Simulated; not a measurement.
# C2Ga4Pb4Ir4, PBE: a self-consistent calculation at fixed positions

Program: an electronic-structure code (development build), plane waves with its own PAW datasets. The cell is a stack of two films. It was generated, and needn't be a real material.

## Input

Lengths are in Å, energies in eV and positions fractional. Keys for the starting density, mixing and convergence are left out.

```yaml
crystal:
  lattice:
    - [3.67101, -0.006235, -0.023496]
    - [0.006376, -3.74759, 0.005149]
    - [-0.138137, -0.029603, 21.476406]
  atoms:
    - { symbol: C, position: [0.565195, 0.206557, 0.145808] }
    - { symbol: C, position: [0.485149, 0.705639, 0.30242] }
    - { symbol: Ga, position: [0.060738, 0.194521, 0.025914] }
    - { symbol: Ga, position: [0.053977, 0.68099, 0.194619] }
    - { symbol: Ga, position: [0.010187, 0.668969, 0.0851] }
    - { symbol: Ga, position: [0.046309, 0.199645, 0.234463] }
    - { symbol: Pb, position: [0.180025, 0.473969, 0.384342] }
    - { symbol: Pb, position: [0.086541, 0.509767, 0.550988] }
    - { symbol: Pb, position: [0.154573, 0.498228, 0.709213] }
    - { symbol: Pb, position: [0.179245, 0.486289, 0.864339] }
    - { symbol: Ir, position: [0.661583, 0.944494, 0.479503] }
    - { symbol: Ir, position: [0.63344, 0.940705, 0.634213] }
    - { symbol: Ir, position: [0.600679, 0.969967, 0.793067] }
    - { symbol: Ir, position: [0.655143, 0.034451, 0.943627] }
kpoints:
  mp_grid: { grid: [5, 5, 1], shift: [0.5, 0.5, 0.0] }
magnetization:
  spin_polarized: false
scf:
  occupations: { method: fermi_dirac }
  lower_state_search: "off"
hamiltonian:
  pseudopotentials: { kind: paw }
  xc: pbe
total_charge: 2
basis:
  ecutwfc: 420
```

## Result

- Free energy: -111003.7282 eV per cell, -7928.8377 eV per atom (its zero depends on the PAW datasets)
- Energy extrapolated to zero smearing: -111003.5166 eV per cell
- Valence electrons: 182
- k-points at the start of the run: 13
- Spin: not polarised

Electrons near each atom are the smooth valence density's integral over a sphere (radii in Å: C 1.06, Ga 1.40, Pb 1.40, Ir 1.40). The spheres may overlap, only waves up to 11 Å⁻¹ are summed, and the values aren't ionic charges.

| Atom | Electrons |
|---|---|
| C 1 | 3.07 |
| C 2 | 3.12 |
| Ga 3 | 12.23 |
| Ga 4 | 12.57 |
| Ga 5 | 12.08 |
| Ga 6 | 12.39 |
| Pb 7 | 11.86 |
| Pb 8 | 11.92 |
| Pb 9 | 11.88 |
| Pb 10 | 11.92 |
| Ir 11 | 15.48 |
| Ir 12 | 15.50 |
| Ir 13 | 15.53 |
| Ir 14 | 15.55 |

Long-wave Fourier components of the smooth valence density, as its integral over the cell times exp(-iG·r), in electrons:

| h k l | d, Å | Re | Im |
|---|---|---|---|
| 0 0 1 | 21.475 | 5.17 | 10.9 |
| 0 0 2 | 10.738 | 3.09 | -8.06 |
| 0 0 3 | 7.158 | -11.0 | 4.37 |
| 0 0 4 | 5.369 | 8.19 | 7.74 |
| 0 0 5 | 4.295 | 10.9 | -12.0 |
| 0 1 0 | 3.748 | 6.92 | 5.18 |
| 0 1 1 | 3.693 | 3.81 | 1.78 |
| 0 1 -1 | 3.690 | 7.84 | -23.2 |
| 1 0 0 | 3.671 | 23.2 | -2.40 |
| 1 0 -1 | 3.626 | 27.2 | 26.5 |
| 1 0 1 | 3.611 | 2.78 | -31.7 |
| 0 0 6 | 3.579 | -0.82 | -10.2 |
| 0 1 2 | 3.541 | 20.7 | -2.09 |
| 0 1 -2 | 3.535 | -0.29 | -5.33 |

This state isn't known to be the ground state.
